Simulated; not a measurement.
# CsZn4As3, a composed functional: a self-consistent calculation at fixed positions

Program: an electronic-structure code (development build), plane waves with its own PAW datasets. The cell is strained, with displaced atoms. It was generated, and needn't be a real material.

## Input

Lengths are in Å, energies in eV and positions fractional. Keys for the starting density, mixing and convergence are left out.

```yaml
crystal:
  lattice:
    - [4.080385, -0.005678, 0.011354]
    - [-0.005678, 4.094023, -0.007811]
    - [0.028721, -0.019759, 10.336561]
  atoms:
    - { symbol: Cs, position: [0.971057, 0.004068, 0.497042] }
    - { symbol: Zn, position: [0.010108, 0.521732, 0.137089] }
    - { symbol: Zn, position: [0.499187, 0.002791, 0.150717] }
    - { symbol: Zn, position: [0.022634, 0.448618, 0.876519] }
    - { symbol: Zn, position: [0.591339, 0.010319, 0.873016] }
    - { symbol: As, position: [0.48678, 0.512609, 0.296619] }
    - { symbol: As, position: [0.5202, 0.498058, 0.710736] }
    - { symbol: As, position: [0.973529, 0.934775, 0.026469] }
kpoints:
  mp_grid: { grid: [5, 5, 2], shift: [0.5, 0.5, 0.5] }
magnetization:
  spin_polarized: false
scf:
  occupations: { method: fermi_dirac, width: 0.0653 }
  lower_state_search: "off"
hamiltonian:
  pseudopotentials: { kind: paw }
  xc: { exchange: r2scan, correlation: pbe }
basis:
  ecutwfc: 500
```

## Result

- Free energy: -33578.9152 eV per cell, -4197.3644 eV per atom (its zero depends on the PAW datasets)
- Energy extrapolated to zero smearing: -33578.9151 eV per cell
- Valence electrons: 102
- k-points at the start of the run: 25
- Spin: not polarised

Electrons near each atom are the smooth valence density's integral over a sphere (radii in Å: Cs 1.40, Zn 1.40, As 1.40). The spheres may overlap, only waves up to 11 Å⁻¹ are summed, and the values aren't ionic charges.

| Atom | Electrons |
|---|---|
| Cs 1 | 6.72 |
| Zn 2 | 11.69 |
| Zn 3 | 11.43 |
| Zn 4 | 11.27 |
| Zn 5 | 11.37 |
| As 6 | 14.18 |
| As 7 | 14.03 |
| As 8 | 14.85 |

Long-wave Fourier components of the smooth valence density, as its integral over the cell times exp(-iG·r), in electrons:

| h k l | d, Å | Re | Im |
|---|---|---|---|
| 0 0 1 | 10.336 | 29.0 | -4.13 |
| 0 0 2 | 5.168 | -9.23 | -2.27 |
| 0 1 0 | 4.094 | -7.67 | 2.88 |
| 1 0 0 | 4.080 | -5.95 | 6.60 |
| 0 1 -1 | 3.811 | 6.68 | 4.73 |
| 1 0 1 | 3.803 | 9.57 | 2.61 |
| 0 1 1 | 3.801 | 17.0 | 0.58 |
| 1 0 -1 | 3.788 | 20.0 | 3.89 |
| 0 0 3 | 3.446 | -7.34 | -1.35 |
| 0 1 -2 | 3.215 | 23.6 | 6.35 |
| 1 0 2 | 3.211 | 30.5 | -1.37 |
| 0 1 2 | 3.203 | 33.9 | -0.07 |
| 1 0 -2 | 3.194 | 35.3 | 4.93 |
| 1 -1 0 | 2.894 | 0.70 | 5.35 |

This state isn't known to be the ground state.
